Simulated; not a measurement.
# Ga2Ge2Li2, r2SCAN: a self-consistent calculation at fixed positions

Program: an electronic-structure code (development build), plane waves with its own PAW datasets. The cell is strained, with displaced atoms. It was generated, and needn't be a real material.

## Input

Lengths are in Å, energies in eV and positions fractional. Keys for the starting density, mixing and convergence are left out.

```yaml
crystal:
  lattice:
    - [4.056631, -0.020429, -0.086047]
    - [-2.046007, 3.6376, -0.007884]
    - [-0.139797, -0.095502, 7.057425]
  atoms:
    - { symbol: Ga, position: [0.314274, 0.63697, 0.056818] }
    - { symbol: Ga, position: [0.647452, 0.343143, 0.553541] }
    - { symbol: Ge, position: [0.337431, 0.656243, 0.452961] }
    - { symbol: Ge, position: [0.667868, 0.319589, 0.952838] }
    - { symbol: Li, position: [0.986596, 0.98633, 0.240935] }
    - { symbol: Li, position: [0.995134, 0.007229, 0.737102] }
kpoints:
  mp_grid: { grid: [5, 5, 3], shift: [0.5, 0.5, 0.0] }
magnetization:
  spin_polarized: false
scf:
  occupations: { method: fermi_dirac }
  lower_state_search: "off"
hamiltonian:
  pseudopotentials: { kind: paw }
  xc: r2scan
basis:
  ecutwfc: 500
```

## Result

- Free energy: -16598.1863 eV per cell, -2766.3644 eV per atom (its zero depends on the PAW datasets)
- Energy extrapolated to zero smearing: -16598.1786 eV per cell
- Valence electrons: 60
- k-points at the start of the run: 38
- Spin: not polarised

Electrons near each atom are the smooth valence density's integral over a sphere (radii in Å: Ga 1.40, Ge 1.40, Li 1.40). The spheres may overlap, only waves up to 11 Å⁻¹ are summed, and the values aren't ionic charges.

| Atom | Electrons |
|---|---|
| Ga 1 | 12.20 |
| Ga 2 | 12.22 |
| Ge 3 | 13.14 |
| Ge 4 | 13.11 |
| Li 5 | 2.66 |
| Li 6 | 2.65 |

Long-wave Fourier components of the smooth valence density, as the integral over the cell of the density times exp(-iG·r), in electrons:

| h k l | d, Å | Re | Im |
|---|---|---|---|
| 0 0 1 | 7.051 | -0.14 | -0.23 |
| 0 1 0 | 3.626 | -18.5 | -1.47 |
| 1 -1 0 | 3.555 | -14.3 | 0.71 |
| 0 0 2 | 3.525 | 28.8 | -1.37 |
| 1 0 0 | 3.523 | -16.6 | -0.77 |
| 0 1 -1 | 3.262 | -10.2 | -3.51 |
| 1 0 -1 | 3.215 | 12.6 | 1.89 |
| 1 -1 -1 | 3.203 | -13.3 | -0.26 |
| 0 1 1 | 3.189 | 10.8 | -1.81 |
| 1 -1 1 | 3.146 | 8.25 | -0.40 |
| 1 0 1 | 3.091 | -8.23 | 0.86 |
| 0 1 -2 | 2.564 | -18.3 | -2.38 |
| 1 0 -2 | 2.556 | -16.1 | -0.44 |
| 1 -1 -2 | 2.532 | -14.9 | 1.30 |

This state isn't known to be the ground state.
